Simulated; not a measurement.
# Au2In3GeLa3, a composed functional: a self-consistent calculation at fixed positions

Program: an electronic-structure code (development build), plane waves with its own PAW datasets. The cell is a crystal's, with a point defect. It was generated, and needn't be a real material.

## Input

Lengths are in Å, energies in eV and positions fractional. Keys for the starting density, mixing and convergence are left out.

```yaml
crystal:
  lattice:
    - [7.855484, -0.003978, 0.007492]
    - [-3.931187, 6.800139, -0.003005]
    - [0.004184, 0.000478, 4.385213]
  atoms:
    - { symbol: Au, position: [0.981232, 0.038851, 0.510633] }
    - { symbol: In, position: [0.208395, 0.943633, 0.015925] }
    - { symbol: In, position: [0.712386, 0.759617, 0.99227] }
    - { symbol: In, position: [0.989214, 0.248505, 0.054786] }
    - { symbol: Au, position: [0.386245, 0.683182, 0.013797] }
    - { symbol: Ge, position: [0.669156, 0.355284, 0.905605] }
    - { symbol: La, position: [0.576886, 0.960766, 0.484351] }
    - { symbol: La, position: [0.381552, 0.370506, 0.503559] }
    - { symbol: La, position: [0.95852, 0.527389, 0.435333] }
kpoints:
  mp_grid: { grid: [3, 3, 4], shift: [0.5, 0.5, 0.0] }
magnetization:
  spin_polarized: false
scf:
  occupations: { method: fermi_dirac }
  lower_state_search: "off"
hamiltonian:
  pseudopotentials: { kind: paw }
  xc: { exchange: r2scan, correlation: pbe }
basis:
  ecutwfc: 500
```

## Result

- Free energy: -66255.9407 eV per cell, -7361.7712 eV per atom (its zero depends on the PAW datasets)
- Energy extrapolated to zero smearing: -66255.8462 eV per cell
- Valence electrons: 124
- k-points at the start of the run: 19
- Spin: not polarised

Electrons near each atom are the smooth valence density's integral over a sphere (radii in Å: Au 1.40, In 1.40, Ge 1.40, La 1.40). The spheres may overlap, only waves up to 11 Å⁻¹ are summed, and the values aren't ionic charges.

| Atom | Electrons |
|---|---|
| Au 1 | 17.99 |
| In 2 | 11.38 |
| In 3 | 11.72 |
| In 4 | 11.63 |
| Au 5 | 18.14 |
| Ge 6 | 13.01 |
| La 7 | 8.28 |
| La 8 | 8.19 |
| La 9 | 8.24 |

Long-wave Fourier components of the smooth valence density, as its integral over the cell times exp(-iG·r), in electrons:

| h k l | d, Å | Re | Im |
|---|---|---|---|
| 1 -1 0 | 6.805 | 9.55 | 15.6 |
| 1 0 0 | 6.799 | 3.84 | 3.27 |
| 0 1 0 | 6.798 | 7.17 | 2.62 |
| 0 0 1 | 4.385 | 19.4 | -0.72 |
| 2 -1 0 | 3.928 | 13.9 | 3.01 |
| 1 -2 0 | 3.927 | 24.6 | 4.34 |
| 1 1 0 | 3.924 | 23.7 | -21.3 |
| 1 -1 1 | 3.689 | -2.17 | 2.91 |
| 1 0 1 | 3.688 | -22.2 | -8.35 |
| 0 1 1 | 3.685 | -8.58 | 12.3 |
| 0 1 -1 | 3.685 | -15.7 | 15.6 |
| 1 -1 -1 | 3.683 | -17.9 | -1.04 |
| 1 0 -1 | 3.682 | -9.39 | 3.93 |
| 2 -2 0 | 3.402 | -9.66 | 12.4 |

This state isn't known to be the ground state.
